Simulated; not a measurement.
# HfAs, r2SCAN: a self-consistent calculation at fixed positions

Program: an electronic-structure code (development build), plane waves with its own PAW datasets. The cell is a known structure type with other elements put in, at an estimated volume. It was generated, and needn't be a real material.

## Input

Lengths are in Å, energies in eV and positions fractional. Keys for the starting density, mixing and convergence are left out.

```yaml
crystal:
  lattice:
    - [0.0, 2.569523, 2.569523]
    - [2.569523, 0.0, 2.569523]
    - [2.569523, 2.569523, 0.0]
  atoms:
    - { symbol: Hf, position: [0.0, 0.0, 0.0] }
    - { symbol: As, position: [0.5, 0.5, 0.5] }
kpoints:
  mp_grid: { grid: [6, 6, 6], shift: [0.0, 0.0, 0.0] }
magnetization:
  spin_polarized: false
scf:
  occupations: { method: fermi_dirac, width: 0.1294 }
  lower_state_search: "off"
hamiltonian:
  pseudopotentials: { kind: paw }
  xc: r2scan
basis:
  ecutwfc: 500
```

## Result

- Free energy: -20599.3683 eV per cell, -10299.6842 eV per atom (its zero depends on the PAW datasets)
- Energy extrapolated to zero smearing: -20599.3401 eV per cell
- Valence electrons: 41
- k-points at the start of the run: 16
- Spin: not polarised

Electrons near each atom are the smooth valence density's integral over a sphere (radii in Å: Hf 1.40, As 1.40). The spheres may overlap, only waves up to 11 Å⁻¹ are summed, and the values aren't ionic charges.

| Atom | Electrons |
|---|---|
| Hf 1 | 24.32 |
| As 2 | 14.84 |

Long-wave Fourier components of the smooth valence density, as the integral over the cell of the density times exp(-iG·r), in electrons:

| h k l | d, Å | Re | Im |
|---|---|---|---|
| 0 0 1 | 2.967 | 7.20 | 0.00 |
| 0 1 0 | 2.967 | 7.20 | 0.00 |
| 1 0 0 | 2.967 | 7.20 | 0.00 |
| 1 1 1 | 2.967 | 7.20 | 0.00 |
| 0 1 1 | 2.570 | 24.6 | 0.00 |
| 1 0 1 | 2.570 | 24.6 | 0.00 |
| 1 1 0 | 2.570 | 24.6 | 0.00 |
| 0 1 -1 | 1.817 | 17.2 | 0.00 |
| 1 0 -1 | 1.817 | 17.2 | 0.00 |
| 1 1 2 | 1.817 | 17.2 | 0.00 |
| 1 2 1 | 1.817 | 17.2 | 0.00 |
| 1 -1 0 | 1.817 | 17.2 | 0.00 |
| 2 1 1 | 1.817 | 17.2 | 0.00 |
| 0 1 2 | 1.550 | 3.10 | 0.00 |

This state isn't known to be the ground state.
